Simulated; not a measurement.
# GaBaSi2O8, r2SCAN: a self-consistent calculation at fixed positions

Program: an electronic-structure code (development build), plane waves with its own PAW datasets. The cell is a known structure type with other elements put in, at an estimated volume. It was generated, and needn't be a real material.

## Input

Lengths are in Å, energies in eV and positions fractional. Keys for the starting density, mixing and convergence are left out.

```yaml
crystal:
  lattice:
    - [3.910589, 2.491368, 0.0]
    - [3.910589, -2.491368, 0.0]
    - [0.653998, 0.0, -7.545011]
  atoms:
    - { symbol: Ga, position: [0.0, 0.0, 0.0] }
    - { symbol: Ba, position: [0.0, 0.0, 0.5] }
    - { symbol: Si, position: [0.36962, 0.36962, 0.80495] }
    - { symbol: Si, position: [0.63038, 0.63038, 0.19505] }
    - { symbol: O, position: [0.2314, 0.2314, 0.9527] }
    - { symbol: O, position: [0.7686, 0.7686, 0.0473] }
    - { symbol: O, position: [0.3175, 0.3175, 0.6172] }
    - { symbol: O, position: [0.6825, 0.6825, 0.3828] }
    - { symbol: O, position: [0.7288, 0.2294, 0.826] }
    - { symbol: O, position: [0.7706, 0.2712, 0.174] }
    - { symbol: O, position: [0.2712, 0.7706, 0.174] }
    - { symbol: O, position: [0.2294, 0.7288, 0.826] }
kpoints:
  mp_grid: { grid: [4, 4, 3], shift: [0.5, 0.5, 0.5] }
magnetization:
  spin_polarized: false
scf:
  occupations: { method: gaussian, width: 0.0104 }
  lower_state_search: "off"
hamiltonian:
  pseudopotentials: { kind: paw }
  xc: r2scan
basis:
  ecutwfc: 500
```

## Result

- Free energy: -15583.1014 eV per cell, -1298.5918 eV per atom (its zero depends on the PAW datasets)
- Energy extrapolated to zero smearing: -15583.1005 eV per cell
- Valence electrons: 79
- k-points at the start of the run: 16
- Spin: not polarised

Electrons near each atom are the smooth valence density's integral over a sphere (radii in Å: Ga 1.40, Ba 1.40, Si 1.40, O 0.95). The spheres may overlap, only waves up to 11 Å⁻¹ are summed, and the values aren't ionic charges.

| Atom | Electrons |
|---|---|
| Ga 1 | 14.47 |
| Ba 2 | 7.35 |
| Si 3 | 9.66 |
| Si 4 | 9.66 |
| O 5 | 5.93 |
| O 6 | 5.93 |
| O 7 | 5.83 |
| O 8 | 5.83 |
| O 9 | 5.92 |
| O 10 | 5.92 |
| O 11 | 5.92 |
| O 12 | 5.92 |

Long-wave Fourier components of the smooth valence density, as its integral over the cell times exp(-iG·r), in electrons:

| h k l | d, Å | Re | Im |
|---|---|---|---|
| 0 0 1 | 7.545 | 19.1 | 0.00 |
| 1 0 0 | 4.198 | 10.1 | 0.00 |
| 0 1 0 | 4.198 | 10.1 | 0.00 |
| 1 1 0 | 3.896 | 17.9 | 0.00 |
| 0 0 2 | 3.772 | 10.0 | 0.00 |
| 0 1 1 | 3.743 | 19.9 | 0.00 |
| 1 0 1 | 3.743 | 19.9 | 0.00 |
| 0 1 -1 | 3.598 | -2.39 | 0.00 |
| 1 0 -1 | 3.598 | -2.39 | 0.00 |
| 1 1 1 | 3.590 | -2.05 | 0.00 |
| 1 1 -1 | 3.346 | 20.5 | 0.00 |
| 1 0 2 | 2.873 | 11.0 | 0.00 |
| 0 1 2 | 2.873 | 11.0 | 0.00 |
| 1 1 2 | 2.835 | -2.62 | 0.00 |

This state isn't known to be the ground state.
